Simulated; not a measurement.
# Cu4Sn4, PBE: a self-consistent calculation at fixed positions

Program: an electronic-structure code (development build), plane waves with its own PAW datasets. The cell is strained, with displaced atoms. It was generated, and needn't be a real material.

## Input

Lengths are in Å, energies in eV and positions fractional. Keys for the starting density, mixing and convergence are left out.

```yaml
crystal:
  lattice:
    - [4.158976, 0.002923, -5.031048]
    - [-2.075609, 3.599388, 0.00111]
    - [4.149897, 0.000792, 5.023569]
  atoms:
    - { symbol: Cu, position: [0.99673, 0.020095, 0.039425] }
    - { symbol: Cu, position: [0.536025, 0.994164, 0.478465] }
    - { symbol: Cu, position: [0.252849, 0.009867, 0.748054] }
    - { symbol: Cu, position: [0.774425, 0.023941, 0.289953] }
    - { symbol: Sn, position: [0.041809, 0.690812, 0.331509] }
    - { symbol: Sn, position: [0.555385, 0.724574, 0.785769] }
    - { symbol: Sn, position: [0.512623, 0.420511, 0.207952] }
    - { symbol: Sn, position: [0.917697, 0.359065, 0.69698] }
kpoints:
  mp_grid: { grid: [3, 5, 3], shift: [0.0, 0.0, 0.5] }
magnetization:
  spin_polarized: false
scf:
  occupations: { method: fermi_dirac }
  lower_state_search: "off"
hamiltonian:
  pseudopotentials: { kind: paw }
  xc: pbe
basis:
  ecutwfc: 420
```

## Result

- Free energy: -50595.6440 eV per cell, -6324.4555 eV per atom (its zero depends on the PAW datasets)
- Energy extrapolated to zero smearing: -50595.6066 eV per cell
- Valence electrons: 132
- k-points at the start of the run: 23
- Spin: not polarised

Electrons near each atom are the smooth valence density's integral over a sphere (radii in Å: Cu 1.40, Sn 1.40). The spheres may overlap, only waves up to 11 Å⁻¹ are summed, and the values aren't ionic charges.

| Atom | Electrons |
|---|---|
| Cu 1 | 18.60 |
| Cu 2 | 19.11 |
| Cu 3 | 18.62 |
| Cu 4 | 19.27 |
| Sn 5 | 12.37 |
| Sn 6 | 12.27 |
| Sn 7 | 12.35 |
| Sn 8 | 12.38 |

Long-wave Fourier components of the smooth valence density, as its integral over the cell times exp(-iG·r), in electrons:

| h k l | d, Å | Re | Im |
|---|---|---|---|
| 1 0 0 | 5.859 | 1.62 | 11.8 |
| 0 0 1 | 5.849 | -8.86 | -5.16 |
| 1 0 -1 | 5.027 | -4.74 | -2.26 |
| 1 -1 0 | 3.841 | -0.86 | 5.39 |
| 0 1 -1 | 3.839 | -2.85 | -1.56 |
| 0 1 0 | 3.600 | 43.3 | 1.56 |
| 1 0 1 | 3.600 | 40.5 | -10.4 |
| 1 -1 1 | 3.597 | 47.8 | -10.1 |
| 2 0 -1 | 3.041 | 6.81 | 14.5 |
| 1 0 -2 | 3.036 | 6.37 | 6.75 |
| 2 0 0 | 2.929 | 24.1 | -4.37 |
| 1 1 -1 | 2.928 | -23.4 | 6.25 |
| 2 -1 0 | 2.927 | -28.1 | -8.99 |
| 1 -1 -1 | 2.926 | 24.7 | 4.12 |

This state isn't known to be the ground state.
